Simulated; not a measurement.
# Nb2P2S2, r2SCANh: a self-consistent calculation at fixed positions

Program: an electronic-structure code (development build), plane waves with its own PAW datasets. The cell is strained, with displaced atoms. It was generated, and needn't be a real material.

## Input

Lengths are in Å, energies in eV and positions fractional. Keys for the starting density, mixing and convergence are left out.

```yaml
crystal:
  lattice:
    - [0.042743, -0.062372, 4.817121]
    - [3.380803, 0.063332, 0.031101]
    - [1.778451, 6.080678, -2.47142]
  atoms:
    - { symbol: Nb, position: [0.610072, 0.869342, 0.240928], spin: 1.0 }
    - { symbol: Nb, position: [0.375477, 0.113793, 0.757542], spin: 1.0 }
    - { symbol: P, position: [0.232874, 0.512225, 0.995553], spin: 0.0 }
    - { symbol: P, position: [0.767417, 0.503194, 0.000569], spin: 0.0 }
    - { symbol: S, position: [0.219941, 0.778428, 0.424548], spin: 0.0 }
    - { symbol: S, position: [0.790995, 0.203619, 0.577473], spin: 0.0 }
kpoints:
  mp_grid: { grid: [2, 3, 2], shift: [0, 0, 0] }
magnetization:
  spin_polarized: true
scf:
  occupations: { method: fermi_dirac }
hamiltonian:
  pseudopotentials: { kind: paw }
  xc: r2scanh
basis:
  ecutwfc: 500
```

## Result

The hybrid ran on the mesh above. Its free energy and density were then corrected to a 4×6×3 mesh, by adding the change that an r2SCAN run showed between the two meshes.

- Free energy: -12461.6312 eV per cell, -2076.9385 eV per atom (its zero depends on the PAW datasets)
- Valence electrons: 48
- k-points at the start of the run: 8
- Spin: collinear
- Total spin moment of the cell: about -0.2 μB

Electrons near each atom are the smooth valence density's integral over a sphere (radii in Å: Nb 1.40, P 1.39, S 1.32). The spheres may overlap, only waves up to 11 Å⁻¹ are summed, and the values aren't ionic charges. The spin moments are the program's own, from other spheres that don't overlap.

| Atom | Electrons | Spin moment, μB |
|---|---|---|
| Nb 1 | 11.37 | -0.04 |
| Nb 2 | 11.40 | -0.04 |
| P 3 | 4.97 | -0.01 |
| P 4 | 4.90 | -0.01 |
| S 5 | 5.45 | -0.02 |
| S 6 | 5.45 | -0.02 |

Long-wave Fourier components of the smooth valence density, as the integral over the cell of the density times exp(-iG·r), in electrons:

| h k l | d, Å | Re | Im |
|---|---|---|---|
| 0 0 1 | 6.013 | 0.19 | 0.15 |
| 1 0 -1 | 4.512 | -10.7 | -0.61 |
| 1 0 0 | 4.430 | -11.4 | -0.70 |
| 0 1 1 | 3.285 | 8.04 | 0.87 |
| 0 1 0 | 3.222 | 7.72 | 0.84 |
| 1 0 -2 | 3.122 | 5.65 | 0.41 |
| 1 0 1 | 3.042 | 5.33 | 0.57 |
| 0 0 2 | 3.007 | -6.69 | -0.08 |
| 1 1 0 | 2.791 | -7.92 | -1.13 |
| 1 -1 -1 | 2.742 | -7.98 | -0.23 |
| 0 1 2 | 2.632 | -12.4 | -0.50 |
| 1 1 1 | 2.546 | -4.45 | -0.15 |
| 1 -1 -2 | 2.538 | -3.89 | 0.28 |
| 0 1 -1 | 2.537 | -11.6 | -0.35 |

This state isn't known to be the ground state. The atoms' spin moments are those before the correction to the finer mesh.
